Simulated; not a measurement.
# Pt3Y3Sn3, PBE0: a self-consistent calculation at fixed positions

Program: an electronic-structure code (development build), plane waves with its own PAW datasets. The cell is a known structure type with other elements put in, at an estimated volume. It was generated, and needn't be a real material.

## Input

Lengths are in Å, energies in eV and positions fractional. Keys for the starting density, mixing and convergence are left out.

```yaml
crystal:
  lattice:
    - [3.765519, 6.52207, 0.0]
    - [-3.765519, 6.52207, 0.0]
    - [0.0, 0.0, 3.82574]
  atoms:
    - { symbol: Pt, position: [0.3333, 0.3334, 0.0] }
    - { symbol: Pt, position: [0.6667, 0.6666, 0.0] }
    - { symbol: "Y", position: [0.585, 0.415, 0.5] }
    - { symbol: "Y", position: [0.415, 0.0, 0.5] }
    - { symbol: "Y", position: [0.0, 0.585, 0.5] }
    - { symbol: Pt, position: [0.0, 0.0, 0.5] }
    - { symbol: Sn, position: [0.245, 0.755, 0.0] }
    - { symbol: Sn, position: [0.755, 0.0, 0.0] }
    - { symbol: Sn, position: [0.0, 0.245, 0.0] }
kpoints:
  mp_grid: { grid: [2, 2, 3], shift: [0, 0, 0] }
magnetization:
  spin_polarized: false
scf:
  occupations: { method: fermi_dirac, width: 0.1488 }
hamiltonian:
  pseudopotentials: { kind: paw }
  xc: pbe0
basis:
  ecutwfc: 420
```

## Result

The hybrid ran on the mesh above. Its free energy and density were then corrected to a 3×3×5 mesh, by adding the change that a PBE run showed between the two meshes.

- Free energy: -67213.2572 eV per cell, -7468.1397 eV per atom (its zero depends on the PAW datasets)
- Valence electrons: 129
- k-points at the start of the run: 6
- Spin: not polarised

Electrons near each atom are the smooth valence density's integral over a sphere (radii in Å: Pt 1.40, Y 1.40, Sn 1.40). The spheres may overlap, only waves up to 11 Å⁻¹ are summed, and the values aren't ionic charges.

| Atom | Electrons |
|---|---|
| Pt 1 | 17.11 |
| Pt 2 | 17.11 |
| Y 3 | 8.86 |
| Y 4 | 8.86 |
| Y 5 | 8.86 |
| Pt 6 | 17.35 |
| Sn 7 | 12.45 |
| Sn 8 | 12.45 |
| Sn 9 | 12.45 |

Long-wave Fourier components of the smooth valence density, as its integral over the cell times exp(-iG·r), in electrons:

| h k l | d, Å | Re | Im |
|---|---|---|---|
| 0 1 0 | 6.522 | 6.38 | 0.00 |
| 1 1 0 | 6.522 | 6.40 | 0.00 |
| 1 0 0 | 6.522 | 6.40 | 0.00 |
| 0 0 1 | 3.826 | 22.6 | 0.00 |
| 1 2 0 | 3.765 | 21.9 | 6.27 |
| 1 -1 0 | 3.765 | 21.9 | 6.27 |
| 2 1 0 | 3.765 | 21.9 | -6.27 |
| 0 1 1 | 3.300 | -10.2 | 0.00 |
| 0 1 -1 | 3.300 | -10.2 | 0.00 |
| 1 0 1 | 3.300 | -10.2 | 0.00 |
| 1 0 -1 | 3.300 | -10.2 | 0.00 |
| 1 1 1 | 3.300 | -10.2 | 0.00 |
| 1 1 -1 | 3.300 | -10.2 | 0.00 |
| 0 2 0 | 3.261 | 2.42 | 0.00 |

This state isn't known to be the ground state.
